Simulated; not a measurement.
# InHg2F6, PBEsol: a self-consistent calculation at fixed positions

Program: an electronic-structure code (development build), plane waves with its own PAW datasets. The cell is a known structure type with other elements put in, then strained and with its atoms displaced. It was generated, and needn't be a real material.

## Input

Lengths are in Å, energies in eV and positions fractional. Keys for the starting density, mixing and convergence are left out.

```yaml
crystal:
  lattice:
    - [-0.001106, 4.17716, 4.119998]
    - [4.084598, 0.040809, 4.078083]
    - [4.0949, 4.145547, 0.030507]
  atoms:
    - { symbol: In, position: [0.006404, 0.007329, 0.995747] }
    - { symbol: Hg, position: [0.261521, 0.254168, 0.244852] }
    - { symbol: Hg, position: [0.748074, 0.749785, 0.752412] }
    - { symbol: F, position: [0.796921, 0.204598, 0.199803] }
    - { symbol: F, position: [0.194936, 0.80692, 0.200096] }
    - { symbol: F, position: [0.203718, 0.803471, 0.796691] }
    - { symbol: F, position: [0.800405, 0.202272, 0.801565] }
    - { symbol: F, position: [0.194278, 0.195387, 0.809214] }
    - { symbol: F, position: [0.798952, 0.802257, 0.197135] }
kpoints:
  mp_grid: { grid: [4, 4, 4], shift: [0.5, 0.0, 0.0] }
magnetization:
  spin_polarized: false
scf:
  occupations: { method: fermi_dirac }
  lower_state_search: "off"
hamiltonian:
  pseudopotentials: { kind: paw }
  xc: pbesol
basis:
  ecutwfc: 420
```

## Result

- Free energy: -37641.6055 eV per cell, -4182.4006 eV per atom (its zero depends on the PAW datasets)
- Energy extrapolated to zero smearing: -37641.4206 eV per cell
- Valence electrons: 95
- k-points at the start of the run: 32
- Spin: not polarised

Electrons near each atom are the smooth valence density's integral over a sphere (radii in Å: In 1.40, Hg 1.40, F 0.96). The spheres may overlap, only waves up to 11 Å⁻¹ are summed, and the values aren't ionic charges.

| Atom | Electrons |
|---|---|
| In 1 | 18.36 |
| Hg 2 | 18.30 |
| Hg 3 | 18.30 |
| F 4 | 6.92 |
| F 5 | 6.94 |
| F 6 | 6.91 |
| F 7 | 6.90 |
| F 8 | 7.06 |
| F 9 | 6.85 |

Long-wave Fourier components of the smooth valence density, as its integral over the cell times exp(-iG·r), in electrons:

| h k l | d, Å | Re | Im |
|---|---|---|---|
| 1 0 0 | 4.768 | 20.4 | -0.18 |
| 1 1 1 | 4.766 | 22.9 | -0.70 |
| 0 0 1 | 4.720 | 22.8 | 0.18 |
| 0 1 0 | 4.704 | 21.5 | -0.61 |
| 1 0 1 | 4.141 | -6.46 | 0.57 |
| 0 1 1 | 4.090 | -6.68 | -0.49 |
| 1 1 0 | 4.083 | -6.15 | -0.28 |
| 2 1 1 | 2.933 | 25.3 | -2.71 |
| 1 1 2 | 2.913 | 25.0 | -0.72 |
| 1 -1 0 | 2.906 | 25.0 | -0.82 |
| 1 0 -1 | 2.894 | 25.0 | -1.43 |
| 1 2 1 | 2.886 | 24.9 | -2.17 |
| 0 1 -1 | 2.882 | 25.3 | -1.44 |
| 2 1 2 | 2.504 | 3.13 | -0.32 |

This state isn't known to be the ground state.
